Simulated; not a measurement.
# Sb2ZnTe4, HSE06: a self-consistent calculation at fixed positions

Program: an electronic-structure code (development build), plane waves with its own PAW datasets. The cell is a known structure type with other elements put in, at an estimated volume. It was generated, and needn't be a real material.

## Input

Lengths are in Å, energies in eV and positions fractional. Keys for the starting density, mixing and convergence are left out.

```yaml
crystal:
  lattice:
    - [0.0, 6.267055, 0.0]
    - [6.267055, 0.0, 0.0]
    - [3.133528, 3.133528, -6.382523]
  atoms:
    - { symbol: Sb, position: [0.5, 0.5, 0.0] }
    - { symbol: Zn, position: [0.0, 0.0, 0.0] }
    - { symbol: Sb, position: [0.75, 0.25, 0.5] }
    - { symbol: Te, position: [0.375, 0.375, 0.75] }
    - { symbol: Te, position: [0.625, 0.125, 0.25] }
    - { symbol: Te, position: [0.875, 0.875, 0.75] }
    - { symbol: Te, position: [0.125, 0.625, 0.25] }
kpoints:
  mp_grid: { grid: [2, 2, 2], shift: [0, 0, 0] }
magnetization:
  spin_polarized: false
scf:
  occupations: { method: cold, width: 0.0604 }
hamiltonian:
  pseudopotentials: { kind: paw }
  xc: hse06
basis:
  ecutwfc: 420
```

## Result

The hybrid ran on the mesh above. Its free energy and density were then corrected to a 3×3×3 mesh, by adding the change that a PBE run showed between the two meshes.

- Free energy: -44232.0806 eV per cell, -6318.8687 eV per atom (its zero depends on the PAW datasets)
- Valence electrons: 106
- k-points at the start of the run: 4
- Spin: not polarised

Electrons near each atom are the smooth valence density's integral over a sphere (radii in Å: Sb 1.40, Zn 1.40, Te 1.40). The spheres may overlap, only waves up to 11 Å⁻¹ are summed, and the values aren't ionic charges.

| Atom | Electrons |
|---|---|
| Sb 1 | 13.15 |
| Zn 2 | 11.06 |
| Sb 3 | 13.16 |
| Te 4 | 14.20 |
| Te 5 | 14.20 |
| Te 6 | 14.20 |
| Te 7 | 14.20 |

Long-wave Fourier components of the smooth valence density, as its integral over the cell times exp(-iG·r), in electrons:

| h k l | d, Å | Re | Im |
|---|---|---|---|
| 0 0 1 | 6.383 | 10.8 | 0.00 |
| 0 1 0 | 5.626 | -1.85 | -12.4 |
| 1 0 0 | 5.626 | -1.85 | 12.4 |
| 0 1 1 | 5.626 | -1.85 | 12.4 |
| 1 0 1 | 5.626 | -1.85 | -12.4 |
| 1 -1 0 | 4.431 | 9.75 | 0.00 |
| 1 1 1 | 4.431 | 9.75 | 0.00 |
| 1 1 0 | 3.640 | 29.5 | 43.7 |
| 1 -1 1 | 3.640 | 29.5 | 43.7 |
| 1 -1 -1 | 3.640 | 29.5 | -43.7 |
| 1 1 2 | 3.640 | 29.5 | -43.7 |
| 0 1 -1 | 3.520 | -0.83 | 9.78 |
| 1 0 -1 | 3.520 | -0.83 | -9.78 |
| 0 1 2 | 3.520 | -0.83 | -9.78 |

This state isn't known to be the ground state.
